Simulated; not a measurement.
# ZrS2, PBE: a self-consistent calculation at fixed positions

Program: an electronic-structure code (development build), plane waves with its own PAW datasets. The cell is a known structure type with other elements put in, then strained and with its atoms displaced. It was generated, and needn't be a real material.

## Input

Lengths are in Å, energies in eV and positions fractional. Keys for the starting density, mixing and convergence are left out.

```yaml
crystal:
  lattice:
    - [1.822014, 3.045118, -0.007133]
    - [-1.773922, 3.017352, -0.037704]
    - [0.049842, -0.042204, 5.824333]
  atoms:
    - { symbol: Zr, position: [0.006656, 0.981768, 0.005438] }
    - { symbol: S, position: [0.335358, 0.334554, 0.26008] }
    - { symbol: S, position: [0.681867, 0.666417, 0.743318] }
kpoints:
  mp_grid: { grid: [6, 6, 3], shift: [0.5, 0.5, 0.5] }
magnetization:
  spin_polarized: false
scf:
  occupations: { method: fermi_dirac, width: 0.0241 }
  lower_state_search: "off"
hamiltonian:
  pseudopotentials: { kind: paw }
  xc: pbe
basis:
  ecutwfc: 420
```

## Result

- Free energy: -5992.4667 eV per cell, -1997.4889 eV per atom (its zero depends on the PAW datasets)
- Energy extrapolated to zero smearing: -5992.4667 eV per cell
- Valence electrons: 24
- k-points at the start of the run: 54
- Spin: not polarised

Electrons near each atom are the smooth valence density's integral over a sphere (radii in Å: Zr 1.40, S 1.32). The spheres may overlap, only waves up to 11 Å⁻¹ are summed, and the values aren't ionic charges.

| Atom | Electrons |
|---|---|
| Zr 1 | 10.12 |
| S 2 | 5.43 |
| S 3 | 5.41 |

Long-wave Fourier components of the smooth valence density, as its integral over the cell times exp(-iG·r), in electrons:

| h k l | d, Å | Re | Im |
|---|---|---|---|
| 0 0 1 | 5.823 | 9.03 | -0.31 |
| 1 0 0 | 3.114 | 3.48 | -0.11 |
| 0 1 0 | 3.071 | 3.19 | 0.71 |
| 1 1 0 | 3.031 | 3.03 | 0.61 |
| 0 0 2 | 2.912 | 0.68 | -0.29 |
| 1 0 1 | 2.754 | 1.33 | -0.14 |
| 0 1 -1 | 2.742 | 9.13 | 0.80 |
| 1 0 -1 | 2.738 | 9.27 | -0.22 |
| 1 1 -1 | 2.705 | 1.53 | 0.74 |
| 0 1 1 | 2.692 | 1.46 | 0.48 |
| 1 1 1 | 2.672 | 8.65 | -0.05 |
| 0 1 -2 | 2.137 | 4.66 | 0.66 |
| 1 0 2 | 2.135 | 4.58 | -0.47 |
| 1 0 -2 | 2.119 | 4.56 | 0.07 |

This state isn't known to be the ground state.
